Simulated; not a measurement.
# N2H8Cl2Pt4, PBE: a self-consistent calculation at fixed positions

Program: an electronic-structure code (development build), plane waves with its own PAW datasets. The cell is a known structure type with other elements put in, then strained and with its atoms displaced. It was generated, and needn't be a real material.

## Input

Lengths are in Å, energies in eV and positions fractional. Keys for the starting density, mixing and convergence are left out.

```yaml
crystal:
  lattice:
    - [6.556417, -0.128152, 0.000673]
    - [-0.128152, 6.770766, 0.252071]
    - [0.0004, 0.149996, 3.866724]
  atoms:
    - { symbol: "N", position: [0.00534, 0.002908, 0.49897] }
    - { symbol: "N", position: [0.497325, 0.504805, 0.500484] }
    - { symbol: H, position: [0.034187, 0.113082, 0.32262] }
    - { symbol: H, position: [0.111526, 0.957356, 0.673668] }
    - { symbol: H, position: [0.96638, 0.88785, 0.311492] }
    - { symbol: H, position: [0.891298, 0.034314, 0.67089] }
    - { symbol: H, position: [0.537855, 0.388188, 0.674424] }
    - { symbol: H, position: [0.615894, 0.540427, 0.311635] }
    - { symbol: H, position: [0.463482, 0.615796, 0.672764] }
    - { symbol: H, position: [0.387823, 0.462595, 0.314903] }
    - { symbol: Cl, position: [0.996209, 0.503002, 0.876125] }
    - { symbol: Cl, position: [0.505168, 0.009226, 0.126604] }
    - { symbol: Pt, position: [0.362243, 0.858843, 0.877754] }
    - { symbol: Pt, position: [0.85713, 0.650568, 0.119301] }
    - { symbol: Pt, position: [0.644952, 0.143098, 0.874752] }
    - { symbol: Pt, position: [0.14869, 0.35854, 0.117308] }
kpoints:
  mp_grid: { grid: [3, 3, 5], shift: [0.0, 0.5, 0.0] }
magnetization:
  spin_polarized: false
scf:
  occupations: { method: fermi_dirac }
  lower_state_search: "off"
hamiltonian:
  pseudopotentials: { kind: paw }
  xc: pbe
basis:
  ecutwfc: 420
```

## Result

- Free energy: -53114.6728 eV per cell, -3319.6671 eV per atom (its zero depends on the PAW datasets)
- Energy extrapolated to zero smearing: -53114.6715 eV per cell
- Valence electrons: 104
- k-points at the start of the run: 23
- Spin: not polarised

Electrons near each atom are the smooth valence density's integral over a sphere (radii in Å: N 1.02, H 0.66, Cl 1.28, Pt 1.40). The spheres may overlap, only waves up to 11 Å⁻¹ are summed, and the values aren't ionic charges.

| Atom | Electrons |
|---|---|
| N 1 | 5.65 |
| N 2 | 5.56 |
| H 3 | 1.06 |
| H 4 | 1.00 |
| H 5 | 0.82 |
| H 6 | 0.95 |
| H 7 | 0.96 |
| H 8 | 0.91 |
| H 9 | 0.88 |
| H 10 | 0.93 |
| Cl 11 | 9.83 |
| Cl 12 | 10.78 |
| Pt 13 | 18.06 |
| Pt 14 | 18.05 |
| Pt 15 | 18.53 |
| Pt 16 | 18.19 |

Long-wave Fourier components of the smooth valence density, as its integral over the cell times exp(-iG·r), in electrons:

| h k l | d, Å | Re | Im |
|---|---|---|---|
| 0 1 0 | 6.752 | 0.61 | 0.37 |
| 1 0 0 | 6.553 | -0.66 | 0.19 |
| 1 -1 0 | 4.796 | -19.1 | 0.31 |
| 1 1 0 | 4.614 | -20.1 | 1.29 |
| 0 0 1 | 3.858 | 34.4 | 0.48 |
| 0 1 1 | 3.465 | 0.23 | 15.7 |
| 0 2 0 | 3.376 | 6.78 | -0.50 |
| 1 0 1 | 3.328 | -0.42 | -15.1 |
| 1 0 -1 | 3.321 | 0.36 | 15.5 |
| 2 0 0 | 3.276 | 6.96 | 0.19 |
| 0 1 -1 | 3.246 | -0.43 | -14.8 |
| 1 -1 -1 | 3.086 | -24.9 | 19.9 |
| 1 -2 0 | 3.049 | -34.4 | -1.03 |
| 1 1 1 | 3.041 | -25.4 | 19.2 |

This state isn't known to be the ground state.
